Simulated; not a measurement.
# NbN, PBE +U with spin-orbit coupling: a self-consistent calculation at fixed positions

Program: an electronic-structure code (development build), plane waves with its own PAW datasets. The cell is a known structure type with other elements put in, at an estimated volume. It was generated, and needn't be a real material.

## Input

Lengths are in Å, energies in eV and positions fractional. Keys for the starting density, mixing and convergence are left out.

```yaml
crystal:
  lattice:
    - [0.0, 2.19185506, 2.19185506]
    - [2.19185506, 0.0, 2.19185506]
    - [2.19185506, 2.19185506, 0.0]
  atoms:
    - { symbol: Nb, position: [0.0, 0.0, 0.0] }
    - { symbol: "N", position: [0.5, 0.5, 0.5] }
kpoints:
  mp_grid: { grid: [7, 7, 7], shift: [0.0, 0.0, 0.0] }
magnetization:
  noncollinear: true
  spin_orbit: true
scf:
  occupations: { method: gaussian, width: 0.0601 }
hamiltonian:
  pseudopotentials: { kind: paw_fr }
  xc: pbe
  hubbard:
    projectors: all-electron-ortho-atomic
    sites: [{ species: Nb, l: d, u_eff: 1.48 }]
basis:
  ecutwfc: 420
```

## Result

- Free energy: -4937.4692 eV per cell, -2468.7346 eV per atom (its zero depends on the PAW datasets)
- Energy extrapolated to zero smearing: -4937.4677 eV per cell
- Valence electrons: 18
- k-points at the start of the run: 20
- Spin: spinor wavefunctions, with every site's spin moment under 0.01 μB

Electrons near each atom are the smooth valence density's integral over a sphere (radii in Å: Nb 1.40, N 1.02). The spheres may overlap, only waves up to 11 Å⁻¹ are summed, and the values aren't ionic charges.

| Atom | Electrons |
|---|---|
| Nb 1 | 11.78 |
| N 2 | 5.11 |

Eigenvalues of the Hubbard occupation matrices (spin and orbital together):

- Nb 1 4d: 0.32 0.32 0.32 0.32 0.42 0.42 0.46 0.46 0.46 0.46

Long-wave Fourier components of the smooth valence density, as its integral over the cell times exp(-iG·r), in electrons:

| h k l | d, Å | Re | Im |
|---|---|---|---|
| 0 0 1 | 2.531 | 2.57 | 0.00 |
| 0 1 0 | 2.531 | 2.57 | 0.00 |
| 1 0 0 | 2.531 | 2.57 | 0.00 |
| 1 1 1 | 2.531 | 2.57 | 0.00 |
| 0 1 1 | 2.192 | 6.80 | 0.00 |
| 1 0 1 | 2.192 | 6.80 | 0.00 |
| 1 1 0 | 2.192 | 6.80 | 0.00 |
| 1 2 1 | 1.550 | 3.15 | 0.00 |
| 2 1 1 | 1.550 | 3.15 | 0.00 |
| 0 1 -1 | 1.550 | 3.15 | 0.00 |
| 1 0 -1 | 1.550 | 3.15 | 0.00 |
| 1 1 2 | 1.550 | 3.15 | 0.00 |
| 1 -1 0 | 1.550 | 3.15 | 0.00 |
| 0 1 2 | 1.322 | 0.41 | 0.00 |

This state isn't known to be the ground state.
